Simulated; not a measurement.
# ZnCs2I6, PBE: a self-consistent calculation at fixed positions

Program: an electronic-structure code (development build), plane waves with its own PAW datasets. The cell is a known structure type with other elements put in, then strained and with its atoms displaced. It was generated, and needn't be a real material.

## Input

Lengths are in Å, energies in eV and positions fractional. Keys for the starting density, mixing and convergence are left out.

```yaml
crystal:
  lattice:
    - [-4.406235, 4.336867, 4.613742]
    - [4.474276, -4.351313, 4.69397]
    - [4.437183, 4.38226, -4.627792]
  atoms:
    - { symbol: Zn, position: [0.008469, 0.005801, 0.009009] }
    - { symbol: Cs, position: [0.743669, 0.255063, 0.48967] }
    - { symbol: Cs, position: [0.259302, 0.758889, 0.513119] }
    - { symbol: I, position: [0.791402, 0.805023, 0.591282] }
    - { symbol: I, position: [0.787948, 0.204065, 0.001231] }
    - { symbol: I, position: [0.19991, 0.19932, 0.402946] }
    - { symbol: I, position: [0.206363, 0.798108, 0.001865] }
    - { symbol: I, position: [0.651206, 0.654322, 0.005611] }
    - { symbol: I, position: [0.348447, 0.349164, 0.000621] }
kpoints:
  mp_grid: { grid: [3, 3, 3], shift: [0.5, 0.5, 0.0] }
magnetization:
  spin_polarized: false
scf:
  occupations: { method: fermi_dirac }
  lower_state_search: "off"
hamiltonian:
  pseudopotentials: { kind: paw }
  xc: pbe
basis:
  ecutwfc: 420
```

## Result

- Free energy: -59744.2968 eV per cell, -6638.2552 eV per atom (its zero depends on the PAW datasets)
- Energy extrapolated to zero smearing: -59744.2440 eV per cell
- Valence electrons: 132
- k-points at the start of the run: 14
- Spin: not polarised

Electrons near each atom are the smooth valence density's integral over a sphere (radii in Å: Zn 1.40, Cs 1.40, I 1.40). The spheres may overlap, only waves up to 11 Å⁻¹ are summed, and the values aren't ionic charges.

| Atom | Electrons |
|---|---|
| Zn 1 | 11.42 |
| Cs 2 | 6.69 |
| Cs 3 | 6.69 |
| I 4 | 15.15 |
| I 5 | 15.15 |
| I 6 | 15.18 |
| I 7 | 15.17 |
| I 8 | 15.01 |
| I 9 | 15.01 |

Long-wave Fourier components of the smooth valence density, as its integral over the cell times exp(-iG·r), in electrons:

| h k l | d, Å | Re | Im |
|---|---|---|---|
| 0 1 0 | 6.484 | 12.4 | -0.40 |
| 1 0 -1 | 6.389 | 9.45 | -0.04 |
| 0 1 -1 | 6.373 | 10.5 | -0.20 |
| 1 0 0 | 6.353 | 8.91 | -0.20 |
| 0 0 1 | 6.254 | 32.0 | -1.80 |
| 1 -1 0 | 6.210 | 31.3 | 0.31 |
| 1 1 -1 | 4.654 | 44.4 | 0.50 |
| 1 -1 -1 | 4.455 | 2.63 | 0.41 |
| 1 -1 1 | 4.359 | 1.14 | -2.29 |
| 1 1 0 | 3.748 | 14.3 | -1.22 |
| 0 2 -1 | 3.747 | 14.0 | -1.81 |
| 1 1 -2 | 3.719 | 14.2 | 0.89 |
| 2 0 -1 | 3.702 | 13.4 | -0.79 |
| 0 1 1 | 3.674 | -16.7 | -0.63 |

This state isn't known to be the ground state.
